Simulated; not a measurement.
# Ru2AlNb, HSE06: a self-consistent calculation at fixed positions

Program: an electronic-structure code (development build), plane waves with its own PAW datasets. The cell matches entry 1523383 of the Crystallography Open Database, at 1.026 times its volume per atom.

## Input

Lengths are in Å, energies in eV and positions fractional. Keys for the starting density, mixing and convergence are left out.

```yaml
crystal:
  lattice:
    - [0.0, 3.094057, 3.094057]
    - [3.094057, 0.0, 3.094057]
    - [3.094057, 3.094057, 0.0]
  atoms:
    - { symbol: Ru, position: [0.25, 0.25, 0.25], spin: 2.0 }
    - { symbol: Ru, position: [0.75, 0.75, 0.75], spin: 2.0 }
    - { symbol: Al, position: [0.0, 0.0, 0.0] }
    - { symbol: Nb, position: [0.5, 0.5, 0.5], spin: 1.0 }
kpoints:
  mp_grid: { grid: [3, 3, 3], shift: [0, 0, 0] }
magnetization:
  spin_polarized: true
scf:
  occupations: { method: cold, width: 0.0133 }
hamiltonian:
  pseudopotentials: { kind: paw }
  xc: hse06
basis:
  ecutwfc: 420
```

## Result

The hybrid ran on the mesh above. Its free energy and density were then corrected to a 5×5×5 mesh, by adding the change that a PBE run showed between the two meshes.

- Free energy: -16856.4397 eV per cell, -4214.1099 eV per atom (its zero depends on the PAW datasets)
- Valence electrons: 48
- k-points at the start of the run: 4
- Spin: collinear, with every site's spin moment under 0.01 μB

Electrons near each atom are the smooth valence density's integral over a sphere (radii in Å: Ru 1.40, Al 1.40, Nb 1.40). The spheres may overlap, only waves up to 11 Å⁻¹ are summed, and the values aren't ionic charges.

| Atom | Electrons |
|---|---|
| Ru 1 | 15.37 |
| Ru 2 | 15.37 |
| Al 3 | 2.46 |
| Nb 4 | 11.45 |

Long-wave Fourier components of the smooth valence density, as its integral over the cell times exp(-iG·r), in electrons:

| h k l | d, Å | Re | Im |
|---|---|---|---|
| 0 0 1 | 3.573 | -7.03 | 0.00 |
| 0 1 0 | 3.573 | -7.03 | 0.00 |
| 1 0 0 | 3.573 | -7.03 | 0.00 |
| 1 1 1 | 3.573 | -7.03 | 0.00 |
| 0 1 1 | 3.094 | -12.4 | 0.00 |
| 1 0 1 | 3.094 | -12.4 | 0.00 |
| 1 1 0 | 3.094 | -12.4 | 0.00 |
| 0 1 -1 | 2.188 | 17.4 | 0.00 |
| 1 0 -1 | 2.188 | 17.4 | 0.00 |
| 1 1 2 | 2.188 | 17.4 | 0.00 |
| 1 2 1 | 2.188 | 17.4 | 0.00 |
| 1 -1 0 | 2.188 | 17.4 | 0.00 |
| 2 1 1 | 2.188 | 17.4 | 0.00 |
| 0 1 2 | 1.866 | -3.32 | 0.00 |

This state isn't known to be the ground state.
